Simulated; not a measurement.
# RuSc, a composed functional: a self-consistent calculation at fixed positions

Program: an electronic-structure code (development build), plane waves with its own PAW datasets. The cell is a known structure type with other elements put in, then strained and with its atoms displaced. It was generated, and needn't be a real material.

## Input

Lengths are in Å, energies in eV and positions fractional. Keys for the starting density, mixing and convergence are left out.

```yaml
crystal:
  lattice:
    - [3.159717, 0.045289, 0.042133]
    - [0.045289, 3.291042, -0.021265]
    - [0.042133, -0.021265, 3.120461]
  atoms:
    - { symbol: Ru, position: [0.519621, 0.533959, 0.4901] }
    - { symbol: Sc, position: [0.964836, 0.986192, 0.00766] }
kpoints:
  mp_grid: { grid: [4, 4, 4], shift: [0, 0, 0] }
magnetization:
  spin_polarized: false
scf:
  occupations: { method: gaussian, width: 0.0662 }
hamiltonian:
  pseudopotentials: { kind: paw }
  xc:
    exchange: pbe
    correlation: pbe
    exx: { coeff: 0.402, omega: 0.242 }
basis:
  ecutwfc: 420
```

## Result

The hybrid ran on the mesh above. Its free energy and density were then corrected to a 6×6×6 mesh, by adding the change that a PBE run showed between the two meshes.

- Free energy: -8019.0390 eV per cell, -4009.5195 eV per atom (its zero depends on the PAW datasets)
- Valence electrons: 27
- k-points at the start of the run: 36
- Spin: not polarised

Electrons near each atom are the smooth valence density's integral over a sphere (radii in Å: Ru 1.40, Sc 1.40). The spheres may overlap, only waves up to 11 Å⁻¹ are summed, and the values aren't ionic charges.

| Atom | Electrons |
|---|---|
| Ru 1 | 15.32 |
| Sc 2 | 9.81 |

Long-wave Fourier components of the smooth valence density, as its integral over the cell times exp(-iG·r), in electrons:

| h k l | d, Å | Re | Im |
|---|---|---|---|
| 0 1 0 | 3.290 | -3.55 | 2.85 |
| 1 0 0 | 3.158 | -3.72 | 2.72 |
| 0 0 1 | 3.119 | -3.56 | -0.95 |
| 1 1 0 | 2.311 | 11.4 | -0.93 |
| 0 1 -1 | 2.279 | 11.5 | -1.29 |
| 1 0 1 | 2.250 | 11.5 | 0.38 |
| 0 1 1 | 2.248 | 11.5 | -0.86 |
| 1 -1 0 | 2.247 | 11.5 | 1.24 |
| 1 0 -1 | 2.190 | 10.9 | -0.03 |
| 1 1 1 | 1.866 | -1.34 | 2.29 |
| 1 -1 1 | 1.848 | -1.33 | -0.44 |
| 1 1 -1 | 1.848 | -1.21 | 3.15 |
| 1 -1 -1 | 1.799 | -1.33 | 0.49 |
| 0 2 0 | 1.645 | 6.38 | -1.10 |

This state isn't known to be the ground state.
